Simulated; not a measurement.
# I4Au2In2, r2SCAN: a self-consistent calculation at fixed positions

Program: an electronic-structure code (development build), plane waves with its own PAW datasets. The cell is a known structure type with other elements put in, at an estimated volume. It was generated, and needn't be a real material.

## Input

Lengths are in Å, energies in eV and positions fractional. Keys for the starting density, mixing and convergence are left out.

```yaml
crystal:
  lattice:
    - [2.18916, 3.791734, 0.0]
    - [-2.18916, 3.791734, 0.0]
    - [0.0, 0.0, 16.443613]
  atoms:
    - { symbol: I, position: [0.3333, 0.3334, 0.0841] }
    - { symbol: I, position: [0.6666, 0.6667, 0.5841] }
    - { symbol: I, position: [0.3333, 0.3334, 0.4159] }
    - { symbol: I, position: [0.6667, 0.6667, 0.9159] }
    - { symbol: Au, position: [0.3333, 0.3334, 0.25] }
    - { symbol: Au, position: [0.6666, 0.6667, 0.75] }
    - { symbol: In, position: [0.0, 0.0, 0.0] }
    - { symbol: In, position: [0.0, 0.0, 0.5] }
kpoints:
  mp_grid: { grid: [5, 5, 2], shift: [0.0, 0.0, 0.5] }
magnetization:
  spin_polarized: false
scf:
  occupations: { method: fermi_dirac }
  lower_state_search: "off"
hamiltonian:
  pseudopotentials: { kind: paw }
  xc: r2scan
basis:
  ecutwfc: 500
```

## Result

- Free energy: -67659.2986 eV per cell, -8457.4123 eV per atom (its zero depends on the PAW datasets)
- Energy extrapolated to zero smearing: -67659.2083 eV per cell
- Valence electrons: 132
- k-points at the start of the run: 25
- Spin: not polarised

Electrons near each atom are the smooth valence density's integral over a sphere (radii in Å: I 1.40, Au 1.40, In 1.40). The spheres may overlap, only waves up to 11 Å⁻¹ are summed, and the values aren't ionic charges.

| Atom | Electrons |
|---|---|
| I 1 | 15.18 |
| I 2 | 15.18 |
| I 3 | 15.18 |
| I 4 | 15.18 |
| Au 5 | 17.70 |
| Au 6 | 17.70 |
| In 7 | 11.63 |
| In 8 | 11.63 |

Long-wave Fourier components of the smooth valence density, as its integral over the cell times exp(-iG·r), in electrons:

| h k l | d, Å | Re | Im |
|---|---|---|---|
| 0 0 2 | 8.222 | 18.9 | 0.00 |
| 0 0 4 | 4.111 | 22.1 | 0.00 |
| 1 0 0 | 3.792 | -19.9 | -0.01 |
| 0 1 0 | 3.792 | -19.9 | 0.01 |
| 1 1 0 | 3.792 | -19.8 | 0.00 |
| 1 0 1 | 3.695 | -44.2 | -0.01 |
| 1 0 -1 | 3.695 | 44.2 | 0.01 |
| 0 1 1 | 3.695 | -44.2 | 0.01 |
| 0 1 -1 | 3.695 | 44.2 | -0.01 |
| 1 1 1 | 3.695 | 44.2 | 0.00 |
| 1 1 -1 | 3.695 | -44.2 | 0.01 |
| 1 0 2 | 3.443 | 18.9 | 0.01 |
| 1 0 -2 | 3.443 | 18.9 | 0.00 |
| 0 1 2 | 3.443 | 18.9 | 0.00 |

This state isn't known to be the ground state.
